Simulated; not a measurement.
# Ni4Sb4S4, a composed functional: a self-consistent calculation at fixed positions

Program: an electronic-structure code (development build), plane waves with its own PAW datasets. The cell is strained, with displaced atoms. It was generated, and needn't be a real material.

## Input

Lengths are in Å, energies in eV and positions fractional. Keys for the starting density, mixing and convergence are left out.

```yaml
crystal:
  lattice:
    - [6.086778, -0.21198, -0.065703]
    - [-0.21198, 6.02499, 0.024715]
    - [-0.065703, 0.024715, 5.915087]
  atoms:
    - { symbol: Ni, position: [0.990176, 0.995201, 0.934238] }
    - { symbol: Ni, position: [0.538527, 0.015484, 0.49444] }
    - { symbol: Ni, position: [0.49692, 0.532351, 2.0e-05] }
    - { symbol: Ni, position: [0.975688, 0.497383, 0.538669] }
    - { symbol: Sb, position: [0.39936, 0.116831, 0.913444] }
    - { symbol: Sb, position: [0.118298, 0.885997, 0.409607] }
    - { symbol: Sb, position: [0.844544, 0.345815, 0.10038] }
    - { symbol: Sb, position: [0.615421, 0.637711, 0.614962] }
    - { symbol: S, position: [0.390521, 0.413957, 0.395723] }
    - { symbol: S, position: [0.189964, 0.662596, 0.914169] }
    - { symbol: S, position: [0.907842, 0.077443, 0.596201] }
    - { symbol: S, position: [0.573177, 0.875055, 0.092524] }
kpoints:
  mp_grid: { grid: [3, 3, 3], shift: [0.0, 0.5, 0.0] }
magnetization:
  spin_polarized: false
scf:
  occupations: { method: fermi_dirac, width: 0.1167 }
  lower_state_search: "off"
hamiltonian:
  pseudopotentials: { kind: paw }
  xc: { exchange: { rpbe: 0.59, slater: 0.41 }, correlation: pbe }
basis:
  ecutwfc: 420
```

## Result

- Free energy: -52366.4813 eV per cell, -4363.8734 eV per atom (its zero depends on the PAW datasets)
- Energy extrapolated to zero smearing: -52366.3508 eV per cell
- Valence electrons: 156
- k-points at the start of the run: 14
- Spin: not polarised

Electrons near each atom are the smooth valence density's integral over a sphere (radii in Å: Ni 1.38, Sb 1.40, S 1.32). The spheres may overlap, only waves up to 11 Å⁻¹ are summed, and the values aren't ionic charges.

| Atom | Electrons |
|---|---|
| Ni 1 | 17.84 |
| Ni 2 | 17.68 |
| Ni 3 | 18.24 |
| Ni 4 | 17.50 |
| Sb 5 | 13.41 |
| Sb 6 | 13.36 |
| Sb 7 | 13.00 |
| Sb 8 | 13.38 |
| S 9 | 5.38 |
| S 10 | 5.35 |
| S 11 | 5.78 |
| S 12 | 5.68 |

Long-wave Fourier components of the smooth valence density, as its integral over the cell times exp(-iG·r), in electrons:

| h k l | d, Å | Re | Im |
|---|---|---|---|
| 1 0 0 | 6.074 | -5.28 | 7.27 |
| 0 1 0 | 6.014 | 4.82 | 3.83 |
| 0 0 1 | 5.914 | 0.33 | 10.4 |
| 1 -1 0 | 4.431 | -0.53 | -8.16 |
| 1 0 -1 | 4.284 | -5.62 | -2.81 |
| 0 1 1 | 4.232 | -4.42 | -10.6 |
| 0 1 -1 | 4.202 | 3.10 | -14.8 |
| 1 0 1 | 4.193 | -7.20 | -5.73 |
| 1 1 0 | 4.132 | 8.36 | -13.4 |
| 1 -1 -1 | 3.582 | 31.2 | -8.83 |
| 1 -1 1 | 3.511 | 29.6 | 14.2 |
| 1 1 -1 | 3.403 | 36.4 | 1.89 |
| 1 1 1 | 3.372 | 37.3 | -9.99 |
| 2 0 0 | 3.037 | 54.8 | 0.10 |

This state isn't known to be the ground state.
